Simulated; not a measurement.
# Cd4P6Cl2, r2SCAN with spin-orbit coupling: a self-consistent calculation at fixed positions

Program: an electronic-structure code (development build), plane waves with its own PAW datasets. The cell is strained, with displaced atoms. It was generated, and needn't be a real material.

## Input

Lengths are in Å, energies in eV and positions fractional. Keys for the starting density, mixing and convergence are left out.

```yaml
crystal:
  lattice:
    - [4.09199, 4.533597, -0.037989]
    - [4.077783, -4.520995, 0.012788]
    - [1.474607, 0.044177, -7.521502]
  atoms:
    - { symbol: Cd, position: [0.16461, 0.847753, 0.975605] }
    - { symbol: Cd, position: [0.864845, 0.169936, 0.507654] }
    - { symbol: Cd, position: [0.641883, 0.403955, 0.906872] }
    - { symbol: Cd, position: [0.395987, 0.644076, 0.416755] }
    - { symbol: P, position: [0.157201, 0.076154, 0.699521] }
    - { symbol: P, position: [0.070233, 0.153498, 0.205459] }
    - { symbol: P, position: [0.050113, 0.440717, 0.943013] }
    - { symbol: P, position: [0.457387, 0.072608, 0.471372] }
    - { symbol: P, position: [0.370111, 0.297707, 0.263037] }
    - { symbol: P, position: [0.329969, 0.420594, 0.758757] }
    - { symbol: Cl, position: [0.594935, 0.870389, 0.994077] }
    - { symbol: Cl, position: [0.902936, 0.596145, 0.506059] }
kpoints:
  mp_grid: { grid: [3, 3, 3], shift: [0.5, 0.0, 0.5] }
magnetization:
  noncollinear: true
  spin_orbit: true
scf:
  occupations: { method: gaussian, width: 0.1493 }
hamiltonian:
  pseudopotentials: { kind: paw_fr }
  xc: r2scan
total_charge: -2
basis:
  ecutwfc: 500
```

## Result

- Free energy: -39746.9754 eV per cell, -3312.2479 eV per atom (its zero depends on the PAW datasets)
- Energy extrapolated to zero smearing: -39746.9589 eV per cell
- Valence electrons: 126
- k-points at the start of the run: 14
- Spin: spinor wavefunctions, with every site's spin moment under 0.01 μB

Electrons near each atom are the smooth valence density's integral over a sphere (radii in Å: Cd 1.40, P 1.39, Cl 1.28). The spheres may overlap, only waves up to 11 Å⁻¹ are summed, and the values aren't ionic charges.

| Atom | Electrons |
|---|---|
| Cd 1 | 18.87 |
| Cd 2 | 18.91 |
| Cd 3 | 18.84 |
| Cd 4 | 18.74 |
| P 5 | 4.71 |
| P 6 | 4.79 |
| P 7 | 4.82 |
| P 8 | 4.76 |
| P 9 | 5.00 |
| P 10 | 4.93 |
| Cl 11 | 6.25 |
| Cl 12 | 6.26 |

Long-wave Fourier components of the smooth valence density, as its integral over the cell times exp(-iG·r), in electrons:

| h k l | d, Å | Re | Im |
|---|---|---|---|
| 0 0 1 | 7.517 | -1.26 | 5.86 |
| 1 0 0 | 6.003 | -3.34 | -5.54 |
| 0 1 0 | 5.998 | -6.62 | -3.11 |
| 1 0 1 | 5.088 | -11.2 | -2.90 |
| 0 1 1 | 5.042 | 8.22 | 6.70 |
| 1 -1 0 | 4.527 | -7.24 | 1.07 |
| 0 1 -1 | 4.400 | -6.66 | 12.7 |
| 1 0 -1 | 4.374 | 6.50 | -10.3 |
| 1 1 0 | 4.006 | 45.7 | -13.9 |
| 1 -1 1 | 3.897 | 17.3 | -42.8 |
| 1 1 1 | 3.862 | 0.46 | 4.45 |
| 1 -1 -1 | 3.859 | -16.1 | -40.1 |
| 0 0 2 | 3.758 | 47.3 | 30.8 |
| 1 0 2 | 3.432 | 8.34 | -10.6 |

This state isn't known to be the ground state.
